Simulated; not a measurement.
# LiCl2, PBE: a self-consistent calculation at fixed positions

Program: an electronic-structure code (development build), plane waves with its own PAW datasets. The system is an isolated atom, molecule or cluster in a periodic box.

## Input

Lengths are in Å, energies in eV and positions fractional. Keys for the starting density, mixing and convergence are left out.

```yaml
crystal:
  lattice:
    - [14.057628, 0.0, 0.0]
    - [0.0, 13.191854, 0.0]
    - [0.0, 0.0, 12.14628]
  atoms:
    - { symbol: Li, position: [0.515043367, 0.496681661, 0.495554507] }
    - { symbol: Cl, position: [0.38858568, 0.414088347, 0.449733812] }
    - { symbol: Cl, position: [0.61141432, 0.585911653, 0.550266188] }
kpoints:
  mp_grid: { grid: [1, 1, 1], shift: [0.0, 0.0, 0.0] }
magnetization:
  spin_polarized: false
scf:
  occupations: { method: fermi_dirac }
  lower_state_search: "off"
hamiltonian:
  pseudopotentials: { kind: paw }
  xc: pbe
total_charge: 1
basis:
  ecutwfc: 420
```

## Result

- Free energy: -2355.3922 eV per cell, -785.1307 eV per atom (its zero depends on the PAW datasets)
- Energy extrapolated to zero smearing: -2355.1612 eV per cell
- Valence electrons: 16
- k-points at the start of the run: 1
- Spin: not polarised

Electrons near each atom are the smooth valence density's integral over a sphere (radii in Å: Li 1.40, Cl 1.28). The spheres may overlap, only waves up to 11 Å⁻¹ are summed, and the values aren't ionic charges.

| Atom | Electrons |
|---|---|
| Li 1 | 3.34 |
| Cl 2 | 5.81 |
| Cl 3 | 5.89 |

Long-wave Fourier components of the smooth valence density, as its integral over the cell times exp(-iG·r), in electrons:

| h k l | d, Å | Re | Im |
|---|---|---|---|
| 1 0 0 | 14.058 | -12.5 | 0.25 |
| 0 1 0 | 13.192 | -13.6 | -0.02 |
| 0 0 1 | 12.146 | -14.7 | -0.05 |
| 1 1 0 | 9.620 | 6.54 | -0.21 |
| 1 -1 0 | 9.620 | 14.9 | -0.27 |
| 1 0 1 | 9.191 | 9.04 | -0.19 |
| 1 0 -1 | 9.191 | 14.0 | -0.29 |
| 0 1 1 | 8.935 | 10.6 | 0.08 |
| 0 1 -1 | 8.935 | 14.6 | -0.03 |
| 1 1 1 | 7.541 | -2.59 | 0.15 |
| 1 1 -1 | 7.541 | -9.67 | 0.26 |
| 1 -1 1 | 7.541 | -13.1 | 0.22 |
| 1 -1 -1 | 7.541 | -14.3 | 0.32 |
| 2 0 0 | 7.029 | 4.37 | -0.46 |

This state isn't known to be the ground state.
